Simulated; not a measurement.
# BiGd, PBE: a self-consistent calculation at fixed positions

Program: an electronic-structure code (development build), plane waves with its own PAW datasets. The cell is a known structure type with other elements put in, then strained and with its atoms displaced. It was generated, and needn't be a real material.

## Input

Lengths are in Å, energies in eV and positions fractional. Keys for the starting density, mixing and convergence are left out.

```yaml
crystal:
  lattice:
    - [3.982134, -0.004206, -0.000508]
    - [-0.004206, 3.986977, 0.004093]
    - [-0.000508, 0.004093, 3.977228]
  atoms:
    - { symbol: Bi, position: [0.651028, 0.525679, 0.529838] }
    - { symbol: Gd, position: [0.033471, 0.015953, 0.011185] }
kpoints:
  mp_grid: { grid: [5, 5, 5], shift: [0.0, 0.0, 0.5] }
magnetization:
  spin_polarized: false
scf:
  occupations: { method: fermi_dirac }
  lower_state_search: "off"
hamiltonian:
  pseudopotentials: { kind: paw }
  xc: pbe
basis:
  ecutwfc: 420
```

## Result

- Free energy: -21723.1604 eV per cell, -10861.5802 eV per atom (its zero depends on the PAW datasets)
- Energy extrapolated to zero smearing: -21722.7240 eV per cell
- Valence electrons: 33
- k-points at the start of the run: 63
- Spin: not polarised

Electrons near each atom are the smooth valence density's integral over a sphere (radii in Å: Bi 1.40, Gd 1.40). The spheres may overlap, only waves up to 11 Å⁻¹ are summed, and the values aren't ionic charges.

| Atom | Electrons |
|---|---|
| Bi 1 | 12.96 |
| Gd 2 | 15.84 |

Long-wave Fourier components of the smooth valence density, as its integral over the cell times exp(-iG·r), in electrons:

| h k l | d, Å | Re | Im |
|---|---|---|---|
| 0 1 0 | 3.987 | 2.64 | 0.37 |
| 1 0 0 | 3.982 | 6.62 | 5.71 |
| 0 0 1 | 3.977 | 2.73 | 1.02 |
| 1 -1 0 | 2.821 | 15.1 | -6.29 |
| 0 1 1 | 2.819 | 16.7 | -4.20 |
| 1 1 0 | 2.814 | 12.8 | -9.60 |
| 1 0 -1 | 2.814 | 15.2 | -6.44 |
| 1 0 1 | 2.814 | 12.7 | -9.39 |
| 0 1 -1 | 2.813 | 17.3 | -0.11 |
| 1 -1 -1 | 2.303 | 3.61 | 2.77 |
| 1 -1 1 | 2.299 | 4.94 | 3.05 |
| 1 1 1 | 2.299 | 6.08 | 2.22 |
| 1 1 -1 | 2.296 | 4.59 | 2.41 |
| 0 2 0 | 1.994 | 10.5 | -2.67 |

This state isn't known to be the ground state.
